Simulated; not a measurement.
# Eu3Ga4Ni4, a composed functional: a self-consistent calculation at fixed positions

Program: an electronic-structure code (development build), plane waves with its own PAW datasets. The cell is strained, with displaced atoms. It was generated, and needn't be a real material.

## Input

Lengths are in Å, energies in eV and positions fractional. Keys for the starting density, mixing and convergence are left out.

```yaml
crystal:
  lattice:
    - [-3.778888, 3.828973, 3.737092]
    - [3.837851, -3.864113, 3.831196]
    - [3.767271, 3.852497, -3.772232]
  atoms:
    - { symbol: Eu, position: [0.00057, 0.513684, 0.504662] }
    - { symbol: Eu, position: [0.494705, 0.983825, 0.507327] }
    - { symbol: Eu, position: [0.487552, 0.477302, 0.986533] }
    - { symbol: Ga, position: [0.55621, 0.550122, 0.571293] }
    - { symbol: Ga, position: [0.454559, 0.026472, 0.035689] }
    - { symbol: Ga, position: [0.987326, 0.983081, 0.398358] }
    - { symbol: Ga, position: [0.010655, 0.442772, 0.985569] }
    - { symbol: Ni, position: [0.234044, 0.222088, 0.255525] }
    - { symbol: Ni, position: [0.754267, 0.005708, 0.986858] }
    - { symbol: Ni, position: [0.950667, 0.970582, 0.742772] }
    - { symbol: Ni, position: [0.985639, 0.713569, 0.974713] }
kpoints:
  mp_grid: { grid: [4, 4, 4], shift: [0.0, 0.0, 0.5] }
magnetization:
  spin_polarized: false
scf:
  occupations: { method: fermi_dirac }
  lower_state_search: "off"
hamiltonian:
  pseudopotentials: { kind: paw }
  xc: { exchange: pbe, correlation: lyp }
basis:
  ecutwfc: 420
```

## Result

- Free energy: -64753.3591 eV per cell, -5886.6690 eV per atom (its zero depends on the PAW datasets)
- Energy extrapolated to zero smearing: -64752.5919 eV per cell
- Valence electrons: 175
- k-points at the start of the run: 32
- Spin: not polarised

Electrons near each atom are the smooth valence density's integral over a sphere (radii in Å: Eu 1.40, Ga 1.40, Ni 1.38). The spheres may overlap, only waves up to 11 Å⁻¹ are summed, and the values aren't ionic charges.

| Atom | Electrons |
|---|---|
| Eu 1 | 14.75 |
| Eu 2 | 14.79 |
| Eu 3 | 14.77 |
| Ga 4 | 12.26 |
| Ga 5 | 12.21 |
| Ga 6 | 12.06 |
| Ga 7 | 12.69 |
| Ni 8 | 17.72 |
| Ni 9 | 17.74 |
| Ni 10 | 17.59 |
| Ni 11 | 17.99 |

Long-wave Fourier components of the smooth valence density, as its integral over the cell times exp(-iG·r), in electrons:

| h k l | d, Å | Re | Im |
|---|---|---|---|
| 0 1 -1 | 5.416 | 21.7 | 2.95 |
| 1 -1 0 | 5.412 | 18.7 | -1.13 |
| 0 1 0 | 5.406 | 19.1 | 1.71 |
| 0 0 1 | 5.396 | 20.5 | 2.78 |
| 1 0 0 | 5.366 | 21.4 | 5.86 |
| 1 0 -1 | 5.323 | 27.9 | 2.15 |
| 1 -1 1 | 3.841 | -7.90 | -0.71 |
| 1 -1 -1 | 3.802 | -1.54 | 0.88 |
| 1 1 -1 | 3.784 | 6.23 | 5.99 |
| 1 -2 1 | 3.144 | -12.5 | 8.88 |
| 1 -2 0 | 3.131 | -6.89 | 21.4 |
| 0 2 -1 | 3.127 | -0.59 | -21.6 |
| 0 1 -2 | 3.121 | -17.0 | 13.1 |
| 1 0 1 | 3.118 | -16.5 | 14.9 |

This state isn't known to be the ground state.
